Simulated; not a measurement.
# Rb2F6V2, r2SCAN: a self-consistent calculation at fixed positions

Program: an electronic-structure code (development build), plane waves with its own PAW datasets. The cell matches entry 4344528 of the Crystallography Open Database, at 1.029 times its volume per atom.

## Input

Lengths are in Å, energies in eV and positions fractional. Keys for the starting density, mixing and convergence are left out.

```yaml
crystal:
  lattice:
    - [4.22245389, 4.22245389, 0.0]
    - [4.22245389, -4.22245389, 0.0]
    - [0.0, 0.0, 4.22245389]
  atoms:
    - { symbol: Rb, position: [0.0, 0.0, 0.0] }
    - { symbol: Rb, position: [0.5, 0.5, 0.0] }
    - { symbol: F, position: [0.0, 0.5, 0.0] }
    - { symbol: F, position: [0.5, 0.0, 0.0] }
    - { symbol: F, position: [0.25, 0.75, 0.5] }
    - { symbol: F, position: [0.75, 0.25, 0.5] }
    - { symbol: F, position: [0.25, 0.25, 0.5] }
    - { symbol: F, position: [0.75, 0.75, 0.5] }
    - { symbol: V, position: [0.0, 0.5, 0.5], spin: 2.0 }
    - { symbol: V, position: [0.5, 0.0, 0.5], spin: -2.0 }
kpoints:
  mp_grid: { grid: [3, 3, 4], shift: [0.5, 0.5, 0.0] }
magnetization:
  spin_polarized: true
scf:
  occupations: { method: gaussian, width: 0.0271 }
hamiltonian:
  pseudopotentials: { kind: paw }
  xc: r2scan
basis:
  ecutwfc: 500
```

## Result

- Free energy: -17262.1591 eV per cell, -1726.2159 eV per atom (its zero depends on the PAW datasets)
- Energy extrapolated to zero smearing: -17262.1591 eV per cell
- Valence electrons: 86
- k-points at the start of the run: 9
- Spin: collinear
- Total spin moment of the cell: about 0.0 μB

Electrons near each atom are the smooth valence density's integral over a sphere (radii in Å: Rb 1.40, F 0.96, V 1.40). The spheres may overlap, only waves up to 11 Å⁻¹ are summed, and the values aren't ionic charges. The spin moments are the program's own, from other spheres that don't overlap.

| Atom | Electrons | Spin moment, μB |
|---|---|---|
| Rb 1 | 7.47 | 0.00 |
| Rb 2 | 7.47 | 0.00 |
| F 3 | 6.75 | 0.03 |
| F 4 | 6.75 | -0.03 |
| F 5 | 6.75 | 0.00 |
| F 6 | 6.75 | 0.00 |
| F 7 | 6.75 | 0.00 |
| F 8 | 6.75 | 0.00 |
| V 9 | 12.12 | 2.29 |
| V 10 | 12.12 | -2.29 |

Long-wave Fourier components of the smooth valence density, as its integral over the cell times exp(-iG·r), in electrons:

| h k l | d, Å | Re | Im |
|---|---|---|---|
| 0 0 1 | 4.223 | -20.9 | 0.00 |
| 1 1 0 | 4.223 | -20.9 | 0.00 |
| 1 -1 0 | 4.223 | -20.9 | 0.00 |
| 0 2 0 | 2.986 | 13.9 | 0.00 |
| 1 1 1 | 2.986 | 13.9 | 0.00 |
| 1 1 -1 | 2.986 | 13.9 | 0.00 |
| 1 -1 1 | 2.986 | 13.9 | 0.00 |
| 1 -1 -1 | 2.986 | 13.9 | 0.00 |
| 2 0 0 | 2.986 | 13.9 | 0.00 |
| 0 2 1 | 2.438 | 20.6 | 0.00 |
| 0 2 -1 | 2.438 | 20.6 | 0.00 |
| 2 0 1 | 2.438 | 20.6 | 0.00 |
| 2 0 -1 | 2.438 | 20.6 | 0.00 |
| 0 0 2 | 2.111 | 42.2 | 0.00 |

This state isn't known to be the ground state.
